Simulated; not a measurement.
# F8Cs2As2, a composed functional: a self-consistent calculation at fixed positions

Program: an electronic-structure code (development build), plane waves with its own PAW datasets. The cell is a slab in vacuum. It was generated, and needn't be a real material.

## Input

Lengths are in Å, energies in eV and positions fractional. Keys for the starting density, mixing and convergence are left out.

```yaml
crystal:
  lattice:
    - [8.357984, 0.0, 0.0]
    - [2.470169, 8.422536, 0.0]
    - [0.0, 0.0, 20.26602524]
  atoms:
    - { symbol: F, position: [0.602331, 0.666564, 0.48808471] }
    - { symbol: F, position: [0.856211, 0.200143, 0.56882006] }
    - { symbol: Cs, position: [0.245348, 0.672742, 0.56384127] }
    - { symbol: Cs, position: [0.160763, 0.182932, 0.42731659] }
    - { symbol: F, position: [0.81184, 0.799659, 0.55054877] }
    - { symbol: F, position: [0.615474, 0.089132, 0.46897847] }
    - { symbol: As, position: [0.767885, 0.596659, 0.54323331] }
    - { symbol: As, position: [0.612336, 0.313482, 0.44431077] }
    - { symbol: F, position: [0.186892, 0.813709, 0.41942117] }
    - { symbol: F, position: [0.205152, 0.048812, 0.58057883] }
    - { symbol: F, position: [0.929641, 0.549041, 0.48495052] }
    - { symbol: F, position: [0.438478, 0.345418, 0.49270109] }
kpoints:
  mp_grid: { grid: [3, 2, 1], shift: [0.5, 0.5, 0.0] }
magnetization:
  spin_polarized: false
scf:
  occupations: { method: gaussian, width: 0.02 }
  lower_state_search: "off"
hamiltonian:
  pseudopotentials: { kind: paw }
  xc: { exchange: pbe, correlation: pbe }
efield:
  axis: 3
  dipole_correction: true
  amplitude: 0.044
basis:
  ecutwfc: 420
```

## Result

- Free energy: -27517.9267 eV per cell, -2293.1606 eV per atom (its zero depends on the PAW datasets)
- Energy extrapolated to zero smearing: -27517.9232 eV per cell
- Valence electrons: 104
- k-points at the start of the run: 3
- Spin: not polarised

Electrons near each atom are the smooth valence density's integral over a sphere (radii in Å: F 0.96, Cs 1.40, As 1.40). The spheres may overlap, only waves up to 11 Å⁻¹ are summed, and the values aren't ionic charges.

| Atom | Electrons |
|---|---|
| F 1 | 6.72 |
| F 2 | 6.46 |
| Cs 3 | 6.66 |
| Cs 4 | 6.66 |
| F 5 | 6.62 |
| F 6 | 6.57 |
| As 7 | 14.82 |
| As 8 | 14.23 |
| F 9 | 6.56 |
| F 10 | 6.50 |
| F 11 | 6.72 |
| F 12 | 6.74 |

Long-wave Fourier components of the smooth valence density, as the integral over the cell of the density times exp(-iG·r), in electrons:

| h k l | d, Å | Re | Im |
|---|---|---|---|
| 0 0 1 | 20.266 | -96.9 | 0.80 |
| 0 0 2 | 10.133 | 77.7 | -1.47 |
| 0 1 0 | 8.422 | -11.0 | -2.03 |
| 1 0 0 | 8.020 | -3.86 | 16.5 |
| 0 1 1 | 7.778 | 4.87 | 1.27 |
| 0 1 -1 | 7.778 | 18.6 | 1.88 |
| 1 0 1 | 7.457 | 1.37 | -11.7 |
| 1 0 -1 | 7.457 | 8.09 | -23.2 |
| 1 1 0 | 6.850 | 5.52 | -5.73 |
| 0 0 3 | 6.755 | -51.4 | 1.80 |
| 1 1 1 | 6.489 | 1.13 | 0.72 |
| 1 1 -1 | 6.489 | -8.78 | 8.42 |
| 0 1 2 | 6.477 | -0.98 | 0.24 |
| 0 1 -2 | 6.477 | -26.5 | -0.97 |

This state isn't known to be the ground state.
